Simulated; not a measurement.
# Pb2W2O8, r2SCAN: a self-consistent calculation at fixed positions

Program: an electronic-structure code (development build), plane waves with its own PAW datasets. The cell matches entry 9015950 of the Crystallography Open Database, at 1.002 times its volume per atom.

## Input

Lengths are in Å, energies in eV and positions fractional. Keys for the starting density, mixing and convergence are left out.

```yaml
crystal:
  lattice:
    - [-2.7300093, 2.7300093, 6.01442665]
    - [2.7300093, -2.7300093, 6.01442665]
    - [2.7300093, 2.7300093, -6.01442665]
  atoms:
    - { symbol: Pb, position: [0.875, 0.625, 0.25] }
    - { symbol: Pb, position: [0.125, 0.375, 0.75] }
    - { symbol: W, position: [0.375, 0.125, 0.25] }
    - { symbol: W, position: [0.625, 0.875, 0.75] }
    - { symbol: O, position: [0.157, 0.2817, 0.3529] }
    - { symbol: O, position: [0.7817, 0.9288, 0.1247] }
    - { symbol: O, position: [0.4288, 0.8041, 0.1471] }
    - { symbol: O, position: [0.3041, 0.657, 0.3753] }
    - { symbol: O, position: [0.843, 0.7183, 0.6471] }
    - { symbol: O, position: [0.2183, 0.0712, 0.8753] }
    - { symbol: O, position: [0.5712, 0.1959, 0.8529] }
    - { symbol: O, position: [0.6959, 0.343, 0.6247] }
kpoints:
  mp_grid: { grid: [4, 4, 5], shift: [0.0, 0.0, 0.0] }
magnetization:
  spin_polarized: false
scf:
  occupations: { method: fermi_dirac, width: 0.0524 }
  lower_state_search: "off"
hamiltonian:
  pseudopotentials: { kind: paw }
  xc: r2scan
basis:
  ecutwfc: 500
```

## Result

- Free energy: -49189.1471 eV per cell, -4099.0956 eV per atom (its zero depends on the PAW datasets)
- Energy extrapolated to zero smearing: -49189.1471 eV per cell
- Valence electrons: 104
- k-points at the start of the run: 42
- Spin: not polarised

Electrons near each atom are the smooth valence density's integral over a sphere (radii in Å: Pb 1.40, W 1.40, O 0.95). The spheres may overlap, only waves up to 11 Å⁻¹ are summed, and the values aren't ionic charges.

| Atom | Electrons |
|---|---|
| Pb 1 | 11.75 |
| Pb 2 | 11.75 |
| W 3 | 13.87 |
| W 4 | 13.87 |
| O 5 | 5.77 |
| O 6 | 5.77 |
| O 7 | 5.77 |
| O 8 | 5.77 |
| O 9 | 5.77 |
| O 10 | 5.77 |
| O 11 | 5.77 |
| O 12 | 5.77 |

Long-wave Fourier components of the smooth valence density, as its integral over the cell times exp(-iG·r), in electrons:

| h k l | d, Å | Re | Im |
|---|---|---|---|
| 0 1 0 | 4.972 | 5.07 | 0.00 |
| 0 1 -1 | 4.972 | 5.07 | 0.00 |
| 1 0 0 | 4.972 | -5.07 | 0.00 |
| 1 0 -1 | 4.972 | 5.07 | 0.00 |
| 0 2 -1 | 3.249 | 32.4 | 0.00 |
| 1 1 0 | 3.249 | -32.4 | 0.00 |
| 1 1 -2 | 3.249 | 32.4 | 0.00 |
| 2 0 -1 | 3.249 | -32.4 | 0.00 |
| 1 2 -2 | 3.232 | 7.62 | 0.00 |
| 1 2 -1 | 3.232 | -7.62 | 0.00 |
| 2 1 -2 | 3.232 | -7.62 | 0.00 |
| 2 1 -1 | 3.232 | -7.62 | 0.00 |
| 2 2 -2 | 3.007 | -12.3 | 0.00 |
| 1 -1 1 | 2.730 | -7.41 | 0.00 |

This state isn't known to be the ground state.
